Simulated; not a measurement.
# Cs2PtO6, a composed functional: a self-consistent calculation at fixed positions

Program: an electronic-structure code (development build), plane waves with its own PAW datasets. The cell is a known structure type with other elements put in, then strained and with its atoms displaced. It was generated, and needn't be a real material.

## Input

Lengths are in Å, energies in eV and positions fractional. Keys for the starting density, mixing and convergence are left out.

```yaml
crystal:
  lattice:
    - [-0.052388, 4.271068, 4.25407]
    - [4.214515, -0.015507, 4.217189]
    - [4.235991, 4.255664, -0.036983]
  atoms:
    - { symbol: Cs, position: [0.247945, 0.261663, 0.227254] }
    - { symbol: Cs, position: [0.740965, 0.716041, 0.765631] }
    - { symbol: Pt, position: [0.988986, 0.024855, 0.989014] }
    - { symbol: O, position: [0.794262, 0.216241, 0.250388] }
    - { symbol: O, position: [0.221157, 0.773977, 0.24358] }
    - { symbol: O, position: [0.230884, 0.773108, 0.751549] }
    - { symbol: O, position: [0.758016, 0.243575, 0.761477] }
    - { symbol: O, position: [0.243388, 0.249998, 0.786489] }
    - { symbol: O, position: [0.782315, 0.740316, 0.227235] }
kpoints:
  mp_grid: { grid: [4, 4, 4], shift: [0.5, 0.0, 0.0] }
magnetization:
  spin_polarized: false
scf:
  occupations: { method: methfessel_paxton, width: 0.0283 }
  lower_state_search: "off"
hamiltonian:
  pseudopotentials: { kind: paw }
  xc: { exchange: { pbe: 0.24, rpw86: 0.76 }, correlation: pbesol }
basis:
  ecutwfc: 420
```

## Result

- Free energy: -27468.7004 eV per cell, -3052.0778 eV per atom (its zero depends on the PAW datasets)
- Energy extrapolated to zero smearing: -27468.6999 eV per cell
- Valence electrons: 72
- k-points at the start of the run: 32
- Spin: not polarised

Electrons near each atom are the smooth valence density's integral over a sphere (radii in Å: Cs 1.40, Pt 1.40, O 0.95). The spheres may overlap, only waves up to 11 Å⁻¹ are summed, and the values aren't ionic charges.

| Atom | Electrons |
|---|---|
| Cs 1 | 6.67 |
| Cs 2 | 6.68 |
| Pt 3 | 17.17 |
| O 4 | 5.45 |
| O 5 | 5.38 |
| O 6 | 5.38 |
| O 7 | 5.44 |
| O 8 | 5.40 |
| O 9 | 5.37 |

Long-wave Fourier components of the smooth valence density, as its integral over the cell times exp(-iG·r), in electrons:

| h k l | d, Å | Re | Im |
|---|---|---|---|
| 1 0 0 | 4.958 | 18.6 | 0.77 |
| 0 0 1 | 4.934 | 18.2 | 0.92 |
| 0 1 0 | 4.901 | 15.0 | -2.28 |
| 1 1 1 | 4.877 | 14.3 | -0.10 |
| 1 0 1 | 4.271 | 13.5 | -1.36 |
| 1 1 0 | 4.254 | 13.9 | -2.04 |
| 0 1 1 | 4.251 | 13.6 | -3.21 |
| 1 0 -1 | 3.033 | 8.35 | 1.75 |
| 1 -1 0 | 3.024 | 8.21 | 1.08 |
| 0 1 -1 | 3.014 | 7.33 | -2.04 |
| 2 1 1 | 3.014 | 7.65 | 1.39 |
| 1 1 2 | 3.002 | 7.27 | 0.97 |
| 1 2 1 | 2.981 | 7.36 | -0.52 |
| 2 0 1 | 2.583 | 9.72 | 1.03 |

This state isn't known to be the ground state.
